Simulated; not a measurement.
# Ba3Cd2Sb4, a composed functional: a self-consistent calculation at fixed positions

Program: an electronic-structure code (development build), plane waves with its own PAW datasets. The cell is strained, with displaced atoms. It was generated, and needn't be a real material.

## Input

Lengths are in Å, energies in eV and positions fractional. Keys for the starting density, mixing and convergence are left out.

```yaml
crystal:
  lattice:
    - [-0.019074, 5.040485, -0.09453]
    - [9.304171, -2.555186, 0.063259]
    - [3.01503, 0.126764, -7.311182]
  atoms:
    - { symbol: Ba, position: [0.173906, 0.297856, 0.406653] }
    - { symbol: Ba, position: [0.867554, 0.708305, 0.603222] }
    - { symbol: Ba, position: [0.951443, 0.938806, 0.007423] }
    - { symbol: Cd, position: [0.337737, 0.659865, 0.950384] }
    - { symbol: Cd, position: [0.67154, 0.343634, 0.010009] }
    - { symbol: Sb, position: [0.215326, 0.390391, 0.826274] }
    - { symbol: Sb, position: [0.840296, 0.598901, 0.218266] }
    - { symbol: Sb, position: [0.486628, 0.975522, 0.6871] }
    - { symbol: Sb, position: [0.488974, 0.969085, 0.316919] }
kpoints:
  mp_grid: { grid: [3, 1, 2], shift: [0, 0, 0] }
magnetization:
  spin_polarized: false
scf:
  occupations: { method: fermi_dirac }
hamiltonian:
  pseudopotentials: { kind: paw }
  xc:
    exchange: pbe
    correlation: pbe
    exx: { coeff: 0.194, omega: 0.288 }
basis:
  ecutwfc: 420
```

## Result

The hybrid ran on the mesh above. Its free energy and density were then corrected to a 4×2×3 mesh, by adding the change that a PBE run showed between the two meshes.

- Free energy: -60331.9841 eV per cell, -6703.5538 eV per atom (its zero depends on the PAW datasets)
- Valence electrons: 130
- k-points at the start of the run: 4
- Spin: not polarised

Electrons near each atom are the smooth valence density's integral over a sphere (radii in Å: Ba 1.40, Cd 1.40, Sb 1.40). The spheres may overlap, only waves up to 11 Å⁻¹ are summed, and the values aren't ionic charges.

| Atom | Electrons |
|---|---|
| Ba 1 | 7.30 |
| Ba 2 | 7.34 |
| Ba 3 | 7.41 |
| Cd 4 | 18.68 |
| Cd 5 | 18.63 |
| Sb 6 | 13.12 |
| Sb 7 | 13.16 |
| Sb 8 | 13.11 |
| Sb 9 | 13.06 |

Long-wave Fourier components of the smooth valence density, as its integral over the cell times exp(-iG·r), in electrons:

| h k l | d, Å | Re | Im |
|---|---|---|---|
| 0 1 0 | 8.597 | -12.1 | 7.66 |
| 0 0 1 | 7.312 | 29.2 | 3.33 |
| 0 1 1 | 7.046 | -24.7 | -2.57 |
| 1 -1 0 | 4.862 | -19.0 | -0.08 |
| 1 0 0 | 4.807 | -18.6 | -1.93 |
| 0 1 -1 | 4.750 | -27.0 | -0.96 |
| 0 2 1 | 4.534 | -18.6 | 0.91 |
| 1 0 1 | 4.308 | 15.4 | -4.39 |
| 0 2 0 | 4.299 | 8.67 | 12.6 |
| 1 -1 -1 | 4.189 | 16.9 | -0.30 |
| 0 1 2 | 3.948 | -5.84 | -12.7 |
| 1 -1 1 | 3.922 | -22.3 | 2.53 |
| 1 -2 0 | 3.824 | -10.6 | 8.05 |
| 1 1 1 | 3.784 | 31.5 | 10.8 |

This state isn't known to be the ground state.
